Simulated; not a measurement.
# Fe2O2Cl2, a composed functional: a self-consistent calculation at fixed positions

Program: an electronic-structure code (development build), plane waves with its own PAW datasets. The cell matches entry 1010645 of the Crystallography Open Database, at 1.016 times its volume per atom.

## Input

Lengths are in Å, energies in eV and positions fractional. Keys for the starting density, mixing and convergence are left out.

```yaml
crystal:
  lattice:
    - [3.770555, 0.0, 0.0]
    - [0.0, 3.318088, 0.0]
    - [0.0, 0.0, 7.691932]
  atoms:
    - { symbol: Fe, position: [0.0, 0.5, 0.097], spin: 4.0 }
    - { symbol: Fe, position: [0.5, 0.0, 0.903], spin: 4.0 }
    - { symbol: O, position: [0.0, 0.0, 0.917] }
    - { symbol: O, position: [0.5, 0.5, 0.083] }
    - { symbol: Cl, position: [0.0, 0.0, 0.305] }
    - { symbol: Cl, position: [0.5, 0.5, 0.695] }
kpoints:
  mp_grid: { grid: [3, 3, 1], shift: [0, 0, 0] }
magnetization:
  spin_polarized: true
scf:
  occupations: { method: fermi_dirac }
hamiltonian:
  pseudopotentials: { kind: paw }
  xc: { exchange: pbe, correlation: pbe, exx: { coeff: 0.051 } }
basis:
  ecutwfc: 420
```

## Result

The hybrid ran on the mesh above. Its free energy and density were then corrected to a 5×5×3 mesh, by adding the change that a PBE run showed between the two meshes.

- Free energy: -12254.8968 eV per cell, -2042.4828 eV per atom (its zero depends on the PAW datasets)
- Valence electrons: 58
- k-points at the start of the run: 4
- Spin: collinear
- Total spin moment of the cell: about 8.4 μB

Electrons near each atom are the smooth valence density's integral over a sphere (radii in Å: Fe 1.40, O 0.95, Cl 1.28). The spheres may overlap, only waves up to 11 Å⁻¹ are summed, and the values aren't ionic charges. The spin moments are the program's own, from other spheres that don't overlap.

| Atom | Electrons | Spin moment, μB |
|---|---|---|
| Fe 1 | 16.00 | 3.00 |
| Fe 2 | 16.00 | 3.00 |
| O 3 | 5.71 | 0.21 |
| O 4 | 5.71 | 0.21 |
| Cl 5 | 6.27 | 0.16 |
| Cl 6 | 6.27 | 0.16 |

Long-wave Fourier components of the smooth valence density, as its integral over the cell times exp(-iG·r), in electrons:

| h k l | d, Å | Re | Im |
|---|---|---|---|
| 0 0 1 | 7.692 | 30.1 | 0.00 |
| 0 0 2 | 3.846 | 6.52 | 0.00 |
| 1 0 1 | 3.386 | 0.00 | -16.5 |
| 1 0 -1 | 3.386 | 0.00 | 16.5 |
| 0 1 1 | 3.047 | 0.00 | 10.6 |
| 0 1 -1 | 3.047 | 0.00 | -10.6 |
| 1 0 2 | 2.692 | 0.00 | -9.04 |
| 1 0 -2 | 2.692 | 0.00 | 9.04 |
| 0 0 3 | 2.564 | -0.60 | 0.00 |
| 0 1 2 | 2.512 | 0.00 | 28.9 |
| 0 1 -2 | 2.512 | 0.00 | -28.9 |
| 1 1 0 | 2.491 | -7.21 | 0.00 |
| 1 -1 0 | 2.491 | -7.21 | 0.00 |
| 1 1 1 | 2.370 | -10.9 | 0.00 |

This state isn't known to be the ground state.
